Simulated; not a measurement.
# O7Te2Se2N, r2SCAN: a self-consistent calculation at fixed positions

Program: an electronic-structure code (development build), plane waves with its own PAW datasets. The cell is a crystal's, with a point defect. It was generated, and needn't be a real material.

## Input

Lengths are in Å, energies in eV and positions fractional. Keys for the starting density, mixing and convergence are left out.

```yaml
crystal:
  lattice:
    - [4.284212, 0.009338, -0.030371]
    - [-0.067307, 6.625841, 0.029338]
    - [-2.14748, -3.295826, 6.201137]
  atoms:
    - { symbol: O, position: [0.352013, 0.754121, 0.181987] }
    - { symbol: Te, position: [0.37288, 0.093193, 0.228264] }
    - { symbol: O, position: [0.817714, 0.237197, 0.499401] }
    - { symbol: O, position: [0.727634, 0.045789, 0.092698] }
    - { symbol: O, position: [0.366758, 0.416681, 0.217788] }
    - { symbol: O, position: [0.816061, 0.749676, 0.519601] }
    - { symbol: Se, position: [0.879184, 0.389563, 0.761006] }
    - { symbol: Te, position: [0.615389, 0.90849, 0.777108] }
    - { symbol: O, position: [0.064136, 0.9562, 0.896039] }
    - { symbol: "N", position: [0.620438, 0.575593, 0.774981] }
    - { symbol: O, position: [0.615722, 0.179407, 0.763724] }
    - { symbol: Se, position: [0.661066, 0.608067, 0.261347] }
kpoints:
  mp_grid: { grid: [5, 3, 3], shift: [0.0, 0.0, 0.0] }
magnetization:
  spin_polarized: false
scf:
  occupations: { method: tetrahedron }
  lower_state_search: "off"
hamiltonian:
  pseudopotentials: { kind: paw }
  xc: r2scan
total_charge: -1
basis:
  ecutwfc: 500
```

## Result

- Free energy: -29289.6642 eV per cell, -2440.8054 eV per atom (its zero depends on the PAW datasets)
- Valence electrons: 112
- k-points at the start of the run: 23
- Spin: not polarised

Electrons near each atom are the smooth valence density's integral over a sphere (radii in Å: O 0.95, Te 1.40, Se 1.40, N 1.02). The spheres may overlap, only waves up to 11 Å⁻¹ are summed, and the values aren't ionic charges.

| Atom | Electrons |
|---|---|
| O 1 | 5.78 |
| Te 2 | 14.12 |
| O 3 | 5.89 |
| O 4 | 5.81 |
| O 5 | 5.90 |
| O 6 | 5.93 |
| Se 7 | 16.85 |
| Te 8 | 15.00 |
| O 9 | 5.88 |
| N 10 | 5.12 |
| O 11 | 5.92 |
| Se 12 | 17.26 |

Long-wave Fourier components of the smooth valence density, as its integral over the cell times exp(-iG·r), in electrons:

| h k l | d, Å | Re | Im |
|---|---|---|---|
| 0 0 1 | 6.200 | 6.80 | 0.77 |
| 0 1 0 | 5.863 | 5.30 | -0.46 |
| 0 1 -1 | 5.825 | 4.35 | -2.77 |
| 1 0 -1 | 4.066 | 18.5 | -26.1 |
| 1 0 0 | 4.032 | -18.9 | 29.0 |
| 1 -1 0 | 3.611 | -3.46 | -1.68 |
| 1 1 -1 | 3.584 | 3.16 | 2.69 |
| 0 1 1 | 3.519 | 14.5 | 3.59 |
| 0 1 -2 | 3.495 | 11.4 | 2.51 |
| 0 2 -1 | 3.313 | 47.8 | 1.83 |
| 1 -1 -1 | 3.141 | 8.87 | 22.2 |
| 1 1 -2 | 3.112 | 9.34 | 19.3 |
| 0 0 2 | 3.100 | -42.5 | -0.54 |
| 1 -1 1 | 3.099 | -11.8 | -17.4 |

This state isn't known to be the ground state.
